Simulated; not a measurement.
# ErPt, r2SCAN +U: a self-consistent calculation at fixed positions

Program: an electronic-structure code (development build), plane waves with its own PAW datasets. The cell is a known structure type with other elements put in, then strained and with its atoms displaced. It was generated, and needn't be a real material.

## Input

Lengths are in Å, energies in eV and positions fractional. Keys for the starting density, mixing and convergence are left out.

```yaml
crystal:
  lattice:
    - [3.439052, -0.006328, -0.016696]
    - [-0.006328, 3.478662, 0.048251]
    - [-0.016696, 0.048251, 3.516621]
  atoms:
    - { symbol: Er, position: [0.488668, 0.537234, 0.527126], spin: 3.0 }
    - { symbol: Pt, position: [0.98372, 0.957967, 0.000449] }
kpoints:
  mp_grid: { grid: [5, 5, 5], shift: [0.0, 0.5, 0.0] }
magnetization:
  spin_polarized: true
scf:
  occupations: { method: fermi_dirac }
hamiltonian:
  pseudopotentials: { kind: paw }
  xc: r2scan
  hubbard:
    projectors: all-electron-ortho-atomic
    sites: [{ species: Er, l: f, u_eff: 6.09 }]
basis:
  ecutwfc: 500
```

## Result

- Free energy: -24638.6969 eV per cell, -12319.3485 eV per atom (its zero depends on the PAW datasets)
- Energy extrapolated to zero smearing: -24638.6752 eV per cell
- Valence electrons: 40
- k-points at the start of the run: 63
- Spin: collinear
- Total spin moment of the cell: about 3.1 μB

Electrons near each atom are the smooth valence density's integral over a sphere (radii in Å: Er 1.40, Pt 1.40). The spheres may overlap, only waves up to 11 Å⁻¹ are summed, and the values aren't ionic charges. The spin moments are the program's own, from other spheres that don't overlap.

| Atom | Electrons | Spin moment, μB |
|---|---|---|
| Er 1 | 19.87 | 3.05 |
| Pt 2 | 17.06 | 0.00 |

Eigenvalues of the Hubbard occupation matrices (spin up; spin down):

- Er 1 4f: 1.00 1.00 1.00 1.00 1.00 1.00 1.00; 0.00 0.00 0.01 1.00 1.00 1.00 1.00

Long-wave Fourier components of the smooth valence density, as its integral over the cell times exp(-iG·r), in electrons:

| h k l | d, Å | Re | Im |
|---|---|---|---|
| 0 0 1 | 3.515 | -3.06 | 2.66 |
| 0 1 0 | 3.478 | -3.34 | 6.92 |
| 1 0 0 | 3.439 | -3.31 | 0.15 |
| 0 1 1 | 2.507 | 20.2 | -2.61 |
| 1 0 -1 | 2.470 | 20.8 | 3.88 |
| 1 -1 0 | 2.450 | 20.3 | 2.29 |
| 1 0 1 | 2.447 | 20.9 | -0.35 |
| 1 1 0 | 2.441 | 20.2 | 1.12 |
| 0 1 -1 | 2.439 | 20.6 | 1.51 |
| 1 -1 -1 | 2.035 | -2.79 | -5.75 |
| 1 1 1 | 2.017 | -3.71 | 5.60 |
| 1 1 -1 | 1.993 | -4.26 | 2.17 |
| 1 -1 1 | 1.986 | -3.83 | -2.36 |
| 0 0 2 | 1.758 | 12.9 | -2.86 |

This state isn't known to be the ground state. An open f shell has many self-consistent states, and a run often ends in a higher one.
